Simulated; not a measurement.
# Nb5Pd4P4, a composed functional: a self-consistent calculation at fixed positions

Program: an electronic-structure code (development build), plane waves with its own PAW datasets. The cell is strained, with displaced atoms. It was generated, and needn't be a real material.

## Input

Lengths are in Å, energies in eV and positions fractional. Keys for the starting density, mixing and convergence are left out.

```yaml
crystal:
  lattice:
    - [-0.022984, 0.005954, 3.609481]
    - [5.132205, -5.02437, 1.763742]
    - [5.100248, 4.969429, -1.828868]
  atoms:
    - { symbol: Nb, position: [0.015345, 0.995673, 0.000186] }
    - { symbol: Nb, position: [0.36587, 0.927894, 0.703919] }
    - { symbol: Nb, position: [0.316299, 0.356268, 0.925843] }
    - { symbol: Nb, position: [0.614165, 0.071316, 0.308624] }
    - { symbol: Nb, position: [0.705086, 0.676507, 0.065115] }
    - { symbol: Pd, position: [0.151392, 0.283318, 0.5452] }
    - { symbol: Pd, position: [0.427395, 0.474795, 0.272082] }
    - { symbol: Pd, position: [0.931505, 0.677295, 0.486554] }
    - { symbol: Pd, position: [0.61012, 0.543681, 0.729216] }
    - { symbol: P, position: [0.257681, 0.818369, 0.314429] }
    - { symbol: P, position: [0.045974, 0.676665, 0.812831] }
    - { symbol: P, position: [0.758551, 0.217837, 0.694461] }
    - { symbol: P, position: [0.889418, 0.313288, 0.179619] }
kpoints:
  mp_grid: { grid: [5, 3, 3], shift: [0.0, 0.5, 0.0] }
magnetization:
  spin_polarized: false
scf:
  occupations: { method: fermi_dirac }
  lower_state_search: "off"
hamiltonian:
  pseudopotentials: { kind: paw }
  xc: { exchange: { pbe: 0.3, slater: 0.7 }, correlation: lda }
basis:
  ecutwfc: 420
```

## Result

- Free energy: -53003.6717 eV per cell, -4077.2055 eV per atom (its zero depends on the PAW datasets)
- Energy extrapolated to zero smearing: -53003.5960 eV per cell
- Valence electrons: 157
- k-points at the start of the run: 23
- Spin: not polarised

Electrons near each atom are the smooth valence density's integral over a sphere (radii in Å: Nb 1.40, Pd 1.40, P 1.39). The spheres may overlap, only waves up to 11 Å⁻¹ are summed, and the values aren't ionic charges.

| Atom | Electrons |
|---|---|
| Nb 1 | 11.58 |
| Nb 2 | 11.44 |
| Nb 3 | 11.77 |
| Nb 4 | 11.45 |
| Nb 5 | 11.63 |
| Pd 6 | 18.00 |
| Pd 7 | 18.01 |
| Pd 8 | 17.78 |
| Pd 9 | 18.38 |
| P 10 | 5.16 |
| P 11 | 6.20 |
| P 12 | 5.67 |
| P 13 | 5.64 |

Long-wave Fourier components of the smooth valence density, as its integral over the cell times exp(-iG·r), in electrons:

| h k l | d, Å | Re | Im |
|---|---|---|---|
| 0 1 0 | 7.190 | -24.0 | 1.76 |
| 0 0 1 | 7.113 | -11.7 | 4.29 |
| 0 1 1 | 5.116 | 4.35 | 0.35 |
| 0 1 -1 | 5.000 | 8.28 | 3.66 |
| 0 2 0 | 3.595 | 8.08 | -5.22 |
| 0 0 2 | 3.556 | -2.25 | -2.99 |
| 1 0 -1 | 3.417 | -11.7 | 1.09 |
| 1 0 0 | 3.398 | -6.90 | -2.80 |
| 1 1 -1 | 3.391 | -4.82 | 2.64 |
| 1 1 0 | 3.390 | -6.13 | -0.05 |
| 0 2 1 | 3.239 | 10.9 | 3.66 |
| 0 1 2 | 3.217 | 8.63 | 0.56 |
| 0 2 -1 | 3.179 | 17.5 | 9.74 |
| 0 1 -2 | 3.159 | 6.83 | 0.45 |

This state isn't known to be the ground state.
